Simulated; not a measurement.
# Bi2YIO4, revPBE with spin-orbit coupling: a self-consistent calculation at fixed positions

Program: an electronic-structure code (development build), plane waves with its own PAW datasets. The cell matches entry 1526549 of the Crystallography Open Database, at 1.038 times its volume per atom.

## Input

Lengths are in Å, energies in eV and positions fractional. Keys for the starting density, mixing and convergence are left out.

```yaml
crystal:
  lattice:
    - [3.946807, 0.0, 0.0]
    - [0.0, 3.946807, 0.0]
    - [0.0, 0.0, 9.672346]
  atoms:
    - { symbol: Bi, position: [0.5, 0.5, 0.7414] }
    - { symbol: Bi, position: [0.5, 0.5, 0.2586] }
    - { symbol: "Y", position: [0.0, 0.0, 0.0] }
    - { symbol: I, position: [0.0, 0.0, 0.5] }
    - { symbol: O, position: [0.5, 0.0, 0.858] }
    - { symbol: O, position: [0.0, 0.5, 0.858] }
    - { symbol: O, position: [0.5, 0.0, 0.142] }
    - { symbol: O, position: [0.0, 0.5, 0.142] }
kpoints:
  mp_grid: { grid: [5, 5, 2], shift: [0.0, 0.0, 0.5] }
magnetization:
  noncollinear: true
  spin_orbit: true
scf:
  occupations: { method: fermi_dirac, width: 0.0126 }
hamiltonian:
  pseudopotentials: { kind: paw_fr }
  xc: revpbe
basis:
  ecutwfc: 420
```

## Result

- Free energy: -38554.7720 eV per cell, -4819.3465 eV per atom (its zero depends on the PAW datasets)
- Energy extrapolated to zero smearing: -38554.7720 eV per cell
- Valence electrons: 82
- k-points at the start of the run: 6
- Spin: spinor wavefunctions, with every site's spin moment under 0.01 μB

Electrons near each atom are the smooth valence density's integral over a sphere (radii in Å: Bi 1.40, Y 1.40, I 1.40, O 0.95). The spheres may overlap, only waves up to 11 Å⁻¹ are summed, and the values aren't ionic charges.

| Atom | Electrons |
|---|---|
| Bi 1 | 12.71 |
| Bi 2 | 12.71 |
| Y 3 | 8.85 |
| I 4 | 15.13 |
| O 5 | 5.67 |
| O 6 | 5.67 |
| O 7 | 5.67 |
| O 8 | 5.67 |

Long-wave Fourier components of the smooth valence density, as the integral over the cell of the density times exp(-iG·r), in electrons:

| h k l | d, Å | Re | Im |
|---|---|---|---|
| 0 0 1 | 9.672 | 7.18 | 0.00 |
| 0 0 2 | 4.836 | -5.42 | 0.00 |
| 0 1 0 | 3.947 | -0.57 | 0.00 |
| 1 0 0 | 3.947 | -0.57 | 0.00 |
| 0 1 1 | 3.654 | -4.24 | 0.00 |
| 0 1 -1 | 3.654 | -4.24 | 0.00 |
| 1 0 1 | 3.654 | -4.24 | 0.00 |
| 1 0 -1 | 3.654 | -4.24 | 0.00 |
| 0 0 3 | 3.224 | -19.2 | 0.00 |
| 0 1 2 | 3.058 | 31.6 | 0.00 |
| 0 1 -2 | 3.058 | 31.6 | 0.00 |
| 1 0 2 | 3.058 | 31.6 | 0.00 |
| 1 0 -2 | 3.058 | 31.6 | 0.00 |
| 1 1 0 | 2.791 | 11.5 | 0.00 |

This state isn't known to be the ground state.
